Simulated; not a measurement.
# ScC2O2Cl, PBE: a self-consistent calculation at fixed positions

Program: an electronic-structure code (development build), plane waves with its own PAW datasets. The system is an isolated atom, molecule or cluster in a periodic box.

## Input

Lengths are in Å, energies in eV and positions fractional. Keys for the starting density, mixing and convergence are left out.

```yaml
crystal:
  lattice:
    - [17.232862, 0.0, 0.0]
    - [0.0, 17.232862, 0.0]
    - [0.0, 0.0, 17.232862]
  atoms:
    - { symbol: Sc, position: [0.5, 0.5, 0.5] }
    - { symbol: C, position: [0.635143063, 0.5, 0.5] }
    - { symbol: O, position: [0.701876028, 0.5, 0.5] }
    - { symbol: C, position: [0.432428469, 0.617037325, 0.5] }
    - { symbol: O, position: [0.399061986, 0.674829769, 0.5] }
    - { symbol: Cl, position: [0.427172915, 0.373859788, 0.5] }
kpoints:
  mp_grid: { grid: [1, 1, 1], shift: [0.0, 0.0, 0.0] }
magnetization:
  spin_polarized: false
scf:
  occupations: { method: fermi_dirac }
  lower_state_search: "off"
hamiltonian:
  pseudopotentials: { kind: paw }
  xc: pbe
basis:
  ecutwfc: 420
```

## Result

- Free energy: -4849.8919 eV per cell, -808.3153 eV per atom (its zero depends on the PAW datasets)
- Energy extrapolated to zero smearing: -4849.7310 eV per cell
- Valence electrons: 38
- k-points at the start of the run: 1
- Spin: not polarised

Electrons near each atom are the smooth valence density's integral over a sphere (radii in Å: Sc 1.40, C 1.06, O 0.95, Cl 1.28). The spheres may overlap, only waves up to 11 Å⁻¹ are summed, and the values aren't ionic charges.

| Atom | Electrons |
|---|---|
| Sc 1 | 9.45 |
| C 2 | 4.76 |
| O 3 | 5.96 |
| C 4 | 4.76 |
| O 5 | 5.96 |
| Cl 6 | 6.16 |

Long-wave Fourier components of the smooth valence density, as its integral over the cell times exp(-iG·r), in electrons:

| h k l | d, Å | Re | Im |
|---|---|---|---|
| 0 0 1 | 17.233 | -37.4 | 0.00 |
| 0 1 0 | 17.233 | -30.9 | 2.88 |
| 1 0 0 | 17.233 | -29.5 | 0.34 |
| 0 1 1 | 12.185 | 30.4 | -2.89 |
| 0 1 -1 | 12.185 | 30.4 | -2.89 |
| 1 0 1 | 12.185 | 29.0 | -0.36 |
| 1 0 -1 | 12.185 | 29.0 | -0.36 |
| 1 1 0 | 12.185 | 25.6 | -5.75 |
| 1 -1 0 | 12.185 | 21.6 | -1.48 |
| 1 1 1 | 9.949 | -25.2 | 5.74 |
| 1 1 -1 | 9.949 | -25.2 | 5.74 |
| 1 -1 1 | 9.949 | -21.2 | 1.43 |
| 1 -1 -1 | 9.949 | -21.2 | 1.43 |
| 0 0 2 | 8.616 | 35.6 | 0.00 |

This state isn't known to be the ground state.
